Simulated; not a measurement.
# Pb3O8V2, a composed functional: a self-consistent calculation at fixed positions

Program: an electronic-structure code (development build), plane waves with its own PAW datasets. The cell matches entry 1534194 of the Crystallography Open Database, at 1.000 times its volume per atom.

## Input

Lengths are in Å, energies in eV and positions fractional. Keys for the starting density, mixing and convergence are left out.

```yaml
crystal:
  lattice:
    - [7.65, 0.0, 0.0]
    - [5.31125, 5.50573, 0.0]
    - [5.31125, 2.25613, 5.02224]
  atoms:
    - { symbol: Pb, position: [0.0, 0.0, 0.0] }
    - { symbol: O, position: [0.335, 0.335, 0.335] }
    - { symbol: O, position: [0.665, 0.665, 0.665] }
    - { symbol: O, position: [0.282, 0.282, 0.75] }
    - { symbol: O, position: [0.75, 0.282, 0.282] }
    - { symbol: O, position: [0.282, 0.75, 0.282] }
    - { symbol: O, position: [0.718, 0.718, 0.25] }
    - { symbol: O, position: [0.718, 0.25, 0.718] }
    - { symbol: O, position: [0.25, 0.718, 0.718] }
    - { symbol: Pb, position: [0.208, 0.208, 0.208] }
    - { symbol: Pb, position: [0.792, 0.792, 0.792] }
    - { symbol: V, position: [0.412, 0.412, 0.412] }
    - { symbol: V, position: [0.588, 0.588, 0.588] }
kpoints:
  mp_grid: { grid: [4, 4, 4], shift: [0.0, 0.0, 0.0] }
magnetization:
  spin_polarized: false
scf:
  occupations: { method: fermi_dirac }
  lower_state_search: "off"
hamiltonian:
  pseudopotentials: { kind: paw }
  xc: { exchange: { rpbe: 0.33, pbe: 0.67 }, correlation: lyp }
basis:
  ecutwfc: 420
```

## Result

- Free energy: -46072.0345 eV per cell, -3544.0027 eV per atom (its zero depends on the PAW datasets)
- Energy extrapolated to zero smearing: -46072.0345 eV per cell
- Valence electrons: 116
- k-points at the start of the run: 13
- Spin: not polarised

Electrons near each atom are the smooth valence density's integral over a sphere (radii in Å: Pb 1.40, O 0.95, V 1.40). The spheres may overlap, only waves up to 11 Å⁻¹ are summed, and the values aren't ionic charges.

| Atom | Electrons |
|---|---|
| Pb 1 | 11.63 |
| O 2 | 5.82 |
| O 3 | 5.82 |
| O 4 | 5.69 |
| O 5 | 5.69 |
| O 6 | 5.69 |
| O 7 | 5.69 |
| O 8 | 5.69 |
| O 9 | 5.69 |
| Pb 10 | 11.66 |
| Pb 11 | 11.66 |
| V 12 | 15.53 |
| V 13 | 15.53 |

Long-wave Fourier components of the smooth valence density, as its integral over the cell times exp(-iG·r), in electrons:

| h k l | d, Å | Re | Im |
|---|---|---|---|
| 1 1 1 | 6.826 | -5.09 | 0.00 |
| 0 0 1 | 5.022 | -11.9 | 0.00 |
| 1 0 0 | 5.022 | -11.9 | 0.00 |
| 0 1 0 | 5.022 | -11.9 | 0.00 |
| 0 1 1 | 4.622 | 7.89 | 0.00 |
| 1 0 1 | 4.622 | 7.89 | 0.00 |
| 1 1 0 | 4.622 | 7.89 | 0.00 |
| 1 1 2 | 3.641 | -6.37 | 0.00 |
| 1 2 1 | 3.641 | -6.37 | 0.00 |
| 2 1 1 | 3.641 | -6.37 | 0.00 |
| 2 2 2 | 3.413 | -19.6 | 0.00 |
| 1 2 2 | 3.213 | 30.9 | 0.00 |
| 2 1 2 | 3.213 | 30.9 | 0.00 |
| 2 2 1 | 3.213 | 30.9 | 0.00 |

This state isn't known to be the ground state.
